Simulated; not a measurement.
# Gd2Cd2Si2, PBE: a self-consistent calculation at fixed positions

Program: an electronic-structure code (development build), plane waves with its own PAW datasets. The cell is disordered. It was generated, and needn't be a real material.

## Input

Lengths are in Å, energies in eV and positions fractional. Keys for the starting density, mixing and convergence are left out.

```yaml
crystal:
  lattice:
    - [5.459015, -0.494366, 0.938946]
    - [0.720999, 4.948081, -0.016441]
    - [-0.563241, 0.15363, 5.674435]
  atoms:
    - { symbol: Gd, position: [0.102323, 0.847662, 0.596912] }
    - { symbol: Gd, position: [0.467856, 0.878887, 0.072886] }
    - { symbol: Cd, position: [0.086233, 0.342339, 0.939086] }
    - { symbol: Cd, position: [0.655532, 0.293556, 0.693213] }
    - { symbol: Si, position: [0.362236, 0.383011, 0.346219] }
    - { symbol: Si, position: [0.816054, 0.519366, 0.302994] }
kpoints:
  mp_grid: { grid: [3, 4, 3], shift: [0.0, 0.0, 0.0] }
magnetization:
  spin_polarized: false
scf:
  occupations: { method: fermi_dirac }
  lower_state_search: "off"
hamiltonian:
  pseudopotentials: { kind: paw }
  xc: pbe
basis:
  ecutwfc: 420
```

## Result

- Free energy: -36430.8468 eV per cell, -6071.8078 eV per atom (its zero depends on the PAW datasets)
- Energy extrapolated to zero smearing: -36429.9885 eV per cell
- Valence electrons: 84
- k-points at the start of the run: 19
- Spin: not polarised

Electrons near each atom are the smooth valence density's integral over a sphere (radii in Å: Gd 1.40, Cd 1.40, Si 1.40). The spheres may overlap, only waves up to 11 Å⁻¹ are summed, and the values aren't ionic charges.

| Atom | Electrons |
|---|---|
| Gd 1 | 15.84 |
| Gd 2 | 15.86 |
| Cd 3 | 18.83 |
| Cd 4 | 18.82 |
| Si 5 | 3.19 |
| Si 6 | 3.16 |

Long-wave Fourier components of the smooth valence density, as its integral over the cell times exp(-iG·r), in electrons:

| h k l | d, Å | Re | Im |
|---|---|---|---|
| 0 0 1 | 5.691 | 8.78 | 20.0 |
| 1 0 0 | 5.540 | 1.85 | -5.99 |
| 0 1 0 | 4.993 | 0.18 | -10.6 |
| 1 0 1 | 4.113 | -9.30 | 0.89 |
| 1 0 -1 | 3.841 | 1.91 | -16.1 |
| 1 1 0 | 3.810 | 4.43 | -7.91 |
| 0 1 1 | 3.764 | 13.2 | -11.0 |
| 0 1 -1 | 3.743 | -18.7 | -2.75 |
| 1 -1 0 | 3.616 | -19.7 | -3.47 |
| 1 1 1 | 3.244 | -38.6 | -1.35 |
| 1 -1 1 | 3.110 | 6.65 | 25.3 |
| 1 1 -1 | 3.094 | -22.0 | -34.8 |
| 1 -1 -1 | 2.998 | -17.8 | 35.0 |
| 0 0 2 | 2.845 | 8.17 | -15.6 |

This state isn't known to be the ground state.
